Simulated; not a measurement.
# CsF6Bi, r2SCAN: a self-consistent calculation at fixed positions

Program: an electronic-structure code (development build), plane waves with its own PAW datasets. The cell is strained, with displaced atoms. It was generated, and needn't be a real material. It carries a charge of -1 e.

## Input

Lengths are in Å, energies in eV and positions fractional. Keys for the starting density, mixing and convergence are left out.

```yaml
crystal:
  lattice:
    - [4.049519, 2.345811, 2.862781]
    - [-3.997385, 2.330811, 2.800282]
    - [0.013077, -4.684383, 2.837965]
  atoms:
    - { symbol: Cs, position: [0.481409, 0.514881, 0.502029] }
    - { symbol: F, position: [0.719814, 0.773274, 0.111099] }
    - { symbol: F, position: [0.09298, 0.728434, 0.785118] }
    - { symbol: F, position: [0.807149, 0.108569, 0.70741] }
    - { symbol: F, position: [0.298051, 0.205862, 0.893231] }
    - { symbol: F, position: [0.893896, 0.280911, 0.203598] }
    - { symbol: F, position: [0.206553, 0.904129, 0.288365] }
    - { symbol: Bi, position: [0.989949, 0.001703, 0.987189] }
kpoints:
  mp_grid: { grid: [4, 4, 4], shift: [0.5, 0.5, 0.5] }
magnetization:
  spin_polarized: false
scf:
  occupations: { method: methfessel_paxton, width: 0.0362 }
  lower_state_search: "off"
hamiltonian:
  pseudopotentials: { kind: paw }
  xc: r2scan
total_charge: -1
basis:
  ecutwfc: 500
```

## Result

- Free energy: -22952.8968 eV per cell, -2869.1121 eV per atom (its zero depends on the PAW datasets)
- Energy extrapolated to zero smearing: -22952.8966 eV per cell
- Valence electrons: 67
- k-points at the start of the run: 32
- Spin: not polarised

Electrons near each atom are the smooth valence density's integral over a sphere (radii in Å: Cs 1.40, F 0.96, Bi 1.40). The spheres may overlap, only waves up to 11 Å⁻¹ are summed, and the values aren't ionic charges.

| Atom | Electrons |
|---|---|
| Cs 1 | 6.71 |
| F 2 | 6.75 |
| F 3 | 6.81 |
| F 4 | 6.80 |
| F 5 | 6.75 |
| F 6 | 6.78 |
| F 7 | 6.74 |
| Bi 8 | 13.56 |

Long-wave Fourier components of the smooth valence density, as the integral over the cell of the density times exp(-iG·r), in electrons:

| h k l | d, Å | Re | Im |
|---|---|---|---|
| 1 0 0 | 5.434 | 17.1 | 0.43 |
| 0 0 1 | 5.419 | 15.7 | 0.87 |
| 0 1 0 | 5.353 | 16.7 | 0.27 |
| 1 0 -1 | 4.053 | 10.5 | 0.28 |
| 0 1 -1 | 4.040 | 10.4 | -1.92 |
| 1 -1 0 | 4.023 | 12.7 | -0.30 |
| 1 0 1 | 3.652 | 15.6 | 2.45 |
| 1 1 0 | 3.633 | 16.4 | -0.31 |
| 0 1 1 | 3.612 | 15.2 | 0.45 |
| 1 1 -1 | 3.243 | 11.5 | -1.19 |
| 1 -1 1 | 3.241 | 12.1 | -0.36 |
| 1 -1 -1 | 3.220 | 11.3 | -1.87 |
| 1 1 1 | 2.833 | -20.1 | 1.16 |
| 2 0 0 | 2.717 | -4.93 | 3.47 |

This state isn't known to be the ground state.
